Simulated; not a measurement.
# Rh2Li2O4, a composed functional: a self-consistent calculation at fixed positions

Program: an electronic-structure code (development build), plane waves with its own PAW datasets. The cell is strained, with displaced atoms. It was generated, and needn't be a real material.

## Input

Lengths are in Å, energies in eV and positions fractional. Keys for the starting density, mixing and convergence are left out.

```yaml
crystal:
  lattice:
    - [4.65468, 2.632713, 0.03365]
    - [-1.564477, 2.655086, -0.000665]
    - [1.578641, 0.891994, 4.662882]
  atoms:
    - { symbol: Rh, position: [0.98098, 0.995793, 0.994898] }
    - { symbol: Rh, position: [0.521292, 0.519693, 0.016941] }
    - { symbol: Li, position: [0.040895, 0.473086, 0.453084] }
    - { symbol: Li, position: [0.472392, 0.013558, 0.526097] }
    - { symbol: O, position: [0.262707, 0.469133, 0.758467] }
    - { symbol: O, position: [0.789946, 0.978784, 0.730291] }
    - { symbol: O, position: [0.240231, 0.982379, 0.271071] }
    - { symbol: O, position: [0.76144, 0.507956, 0.220436] }
kpoints:
  mp_grid: { grid: [4, 6, 4], shift: [0.0, 0.0, 0.0] }
magnetization:
  spin_polarized: false
scf:
  occupations: { method: gaussian, width: 0.2335 }
  lower_state_search: "off"
hamiltonian:
  pseudopotentials: { kind: paw }
  xc:
    exchange: { pbe: { weight: 1.0, kappa: 1.191, mu: 0.1855 } }
    correlation: pbesol
basis:
  ecutwfc: 420
```

## Result

- Free energy: -15455.2801 eV per cell, -1931.9100 eV per atom (its zero depends on the PAW datasets)
- Energy extrapolated to zero smearing: -15455.2753 eV per cell
- Valence electrons: 64
- k-points at the start of the run: 52
- Spin: not polarised

Electrons near each atom are the smooth valence density's integral over a sphere (radii in Å: Rh 1.40, Li 1.40, O 0.95). The spheres may overlap, only waves up to 11 Å⁻¹ are summed, and the values aren't ionic charges.

| Atom | Electrons |
|---|---|
| Rh 1 | 16.64 |
| Rh 2 | 16.42 |
| Li 3 | 3.65 |
| Li 4 | 3.33 |
| O 5 | 5.63 |
| O 6 | 5.63 |
| O 7 | 5.61 |
| O 8 | 5.74 |

Long-wave Fourier components of the smooth valence density, as the integral over the cell of the density times exp(-iG·r), in electrons:

| h k l | d, Å | Re | Im |
|---|---|---|---|
| 1 0 0 | 4.971 | 1.61 | 2.27 |
| 0 0 1 | 4.651 | 22.7 | -1.18 |
| 1 0 1 | 4.270 | 0.17 | 6.00 |
| 0 1 0 | 3.081 | 0.12 | 1.59 |
| 1 0 -1 | 2.905 | -0.17 | 3.29 |
| 1 -1 0 | 2.638 | 18.0 | 0.60 |
| 2 0 1 | 2.632 | 12.0 | -0.52 |
| 1 1 0 | 2.600 | 15.1 | -0.96 |
| 0 1 -1 | 2.569 | -2.79 | -0.35 |
| 0 1 1 | 2.568 | -0.91 | 3.68 |
| 1 -1 1 | 2.516 | 6.22 | 2.37 |
| 1 0 2 | 2.487 | 2.96 | 5.50 |
| 2 0 0 | 2.486 | 5.48 | 2.05 |
| 1 1 1 | 2.482 | 5.04 | -2.03 |

This state isn't known to be the ground state.
